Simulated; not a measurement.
# Ag6Rb2Y4, a composed functional: a self-consistent calculation at fixed positions

Program: an electronic-structure code (development build), plane waves with its own PAW datasets. The cell is a known structure type with other elements put in, at an estimated volume. It was generated, and needn't be a real material.

## Input

Lengths are in Å, energies in eV and positions fractional. Keys for the starting density, mixing and convergence are left out.

```yaml
crystal:
  lattice:
    - [0.0, 4.465219, 0.0]
    - [8.45886, -2.232609, 0.0]
    - [3.847727, 0.0, -8.048853]
  atoms:
    - { symbol: Ag, position: [0.68846, 0.37692, 0.55987] }
    - { symbol: Ag, position: [0.31154, 0.62308, 0.44013] }
    - { symbol: Rb, position: [0.13545, 0.2709, 0.9526] }
    - { symbol: Rb, position: [0.86455, 0.7291, 0.0474] }
    - { symbol: Ag, position: [0.59465, 0.1893, 0.35129] }
    - { symbol: Ag, position: [0.40535, 0.8107, 0.64871] }
    - { symbol: "Y", position: [0.51514, 0.03028, 0.78714] }
    - { symbol: "Y", position: [0.48486, 0.96972, 0.21286] }
    - { symbol: "Y", position: [0.20383, 0.40766, 0.29386] }
    - { symbol: "Y", position: [0.79617, 0.59234, 0.70614] }
    - { symbol: Ag, position: [0.05605, 0.1121, 0.60162] }
    - { symbol: Ag, position: [0.94395, 0.8879, 0.39838] }
kpoints:
  mp_grid: { grid: [4, 3, 3], shift: [0.0, 0.0, 0.5] }
magnetization:
  spin_polarized: false
scf:
  occupations: { method: cold, width: 0.0457 }
  lower_state_search: "off"
hamiltonian:
  pseudopotentials: { kind: paw }
  xc: { exchange: r2scan, correlation: pbe }
basis:
  ecutwfc: 500
```

## Result

- Free energy: -67607.5787 eV per cell, -5633.9649 eV per atom (its zero depends on the PAW datasets)
- Energy extrapolated to zero smearing: -67607.5779 eV per cell
- Valence electrons: 176
- k-points at the start of the run: 19
- Spin: not polarised

Electrons near each atom are the smooth valence density's integral over a sphere (radii in Å: Ag 1.40, Rb 1.40, Y 1.40). The spheres may overlap, only waves up to 11 Å⁻¹ are summed, and the values aren't ionic charges.

| Atom | Electrons |
|---|---|
| Ag 1 | 18.23 |
| Ag 2 | 18.23 |
| Rb 3 | 7.55 |
| Rb 4 | 7.55 |
| Ag 5 | 18.24 |
| Ag 6 | 18.24 |
| Y 7 | 9.04 |
| Y 8 | 9.04 |
| Y 9 | 8.94 |
| Y 10 | 8.94 |
| Ag 11 | 18.24 |
| Ag 12 | 18.24 |

Long-wave Fourier components of the smooth valence density, as its integral over the cell times exp(-iG·r), in electrons:

| h k l | d, Å | Re | Im |
|---|---|---|---|
| 0 0 1 | 8.049 | -69.0 | 0.00 |
| 0 1 0 | 7.632 | 15.7 | 0.00 |
| 0 1 1 | 7.340 | -4.84 | 0.00 |
| 0 1 -1 | 4.630 | 5.12 | 0.00 |
| 0 1 2 | 4.436 | -11.2 | 0.00 |
| 1 0 0 | 4.286 | -10.9 | 0.00 |
| 1 -1 0 | 4.286 | -10.9 | 0.00 |
| 0 2 1 | 4.225 | 6.00 | 0.00 |
| 0 0 2 | 4.024 | 6.59 | 0.00 |
| 1 0 1 | 3.989 | 3.38 | 0.00 |
| 1 -1 -1 | 3.989 | 3.37 | 0.00 |
| 0 2 0 | 3.816 | -8.86 | 0.00 |
| 0 2 2 | 3.670 | -8.89 | 0.00 |
| 1 0 -1 | 3.606 | 6.26 | 0.00 |

This state isn't known to be the ground state.
